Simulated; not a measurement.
# Li2Ir2V2O8, PBE +U: a self-consistent calculation at fixed positions

Program: an electronic-structure code (development build), plane waves with its own PAW datasets. The cell is a known structure type with other elements put in, at an estimated volume. It was generated, and needn't be a real material.

## Input

Lengths are in Å, energies in eV and positions fractional. Keys for the starting density, mixing and convergence are left out.

```yaml
crystal:
  lattice:
    - [2.93142147, 4.4458539, 0.0]
    - [2.93142147, -4.4458539, 0.0]
    - [0.0, 0.0, -6.47201247]
  atoms:
    - { symbol: Li, position: [0.6637, 0.3363, 0.75] }
    - { symbol: Li, position: [0.3363, 0.6637, 0.25] }
    - { symbol: Ir, position: [0.0, 0.0, 0.0], spin: 1.0 }
    - { symbol: Ir, position: [0.0, 0.0, 0.5], spin: 1.0 }
    - { symbol: V, position: [0.35663, 0.64337, 0.75], spin: 2.0 }
    - { symbol: V, position: [0.64337, 0.35663, 0.25], spin: 2.0 }
    - { symbol: O, position: [0.72025, 0.76075, 0.75] }
    - { symbol: O, position: [0.27975, 0.23925, 0.25] }
    - { symbol: O, position: [0.76075, 0.72025, 0.25] }
    - { symbol: O, position: [0.23925, 0.27975, 0.75] }
    - { symbol: O, position: [0.246, 0.754, 0.96772] }
    - { symbol: O, position: [0.754, 0.246, 0.46772] }
    - { symbol: O, position: [0.754, 0.246, 0.03228] }
    - { symbol: O, position: [0.246, 0.754, 0.53228] }
kpoints:
  mp_grid: { grid: [4, 4, 3], shift: [0.0, 0.0, 0.5] }
magnetization:
  spin_polarized: true
scf:
  occupations: { method: fermi_dirac, width: 0.1489 }
hamiltonian:
  pseudopotentials: { kind: paw }
  xc: pbe
  hubbard:
    projectors: all-electron-ortho-atomic
    sites: [{ species: V, l: d, u_eff: 2.44 }]
basis:
  ecutwfc: 420
```

## Result

- Free energy: -34640.4326 eV per cell, -2474.3166 eV per atom (its zero depends on the PAW datasets)
- Energy extrapolated to zero smearing: -34640.2489 eV per cell
- Valence electrons: 114
- k-points at the start of the run: 14
- Spin: collinear
- Total spin moment of the cell: about 1.6 μB

Electrons near each atom are the smooth valence density's integral over a sphere (radii in Å: Li 1.40, Ir 1.40, V 1.40, O 0.95). The spheres may overlap, only waves up to 11 Å⁻¹ are summed, and the values aren't ionic charges. The spin moments are the program's own, from other spheres that don't overlap.

| Atom | Electrons | Spin moment, μB |
|---|---|---|
| Li 1 | 3.13 | 0.00 |
| Li 2 | 3.13 | 0.00 |
| Ir 3 | 15.65 | 0.25 |
| Ir 4 | 15.65 | 0.25 |
| V 5 | 14.34 | 0.40 |
| V 6 | 14.34 | 0.40 |
| O 7 | 5.69 | -0.01 |
| O 8 | 5.69 | -0.01 |
| O 9 | 5.69 | -0.01 |
| O 10 | 5.69 | -0.01 |
| O 11 | 5.70 | -0.03 |
| O 12 | 5.70 | -0.03 |
| O 13 | 5.70 | -0.03 |
| O 14 | 5.70 | -0.03 |

Long-wave Fourier components of the smooth valence density, as its integral over the cell times exp(-iG·r), in electrons:

| h k l | d, Å | Re | Im |
|---|---|---|---|
| 0 1 0 | 4.895 | 11.0 | 0.00 |
| 1 0 0 | 4.895 | 11.0 | 0.00 |
| 1 -1 0 | 4.446 | 18.4 | 0.00 |
| 0 1 1 | 3.904 | -15.7 | 0.00 |
| 0 1 -1 | 3.904 | 15.7 | 0.00 |
| 1 0 1 | 3.904 | 15.7 | 0.00 |
| 1 0 -1 | 3.904 | -15.7 | 0.00 |
| 1 -1 1 | 3.664 | -19.1 | 0.00 |
| 1 -1 -1 | 3.664 | 19.1 | 0.00 |
| 0 0 2 | 3.236 | -1.27 | 0.00 |
| 1 1 0 | 2.931 | 39.2 | 0.00 |
| 0 1 2 | 2.699 | 30.4 | 0.00 |
| 0 1 -2 | 2.699 | 30.4 | 0.00 |
| 1 0 2 | 2.699 | 30.4 | 0.00 |

This state isn't known to be the ground state.
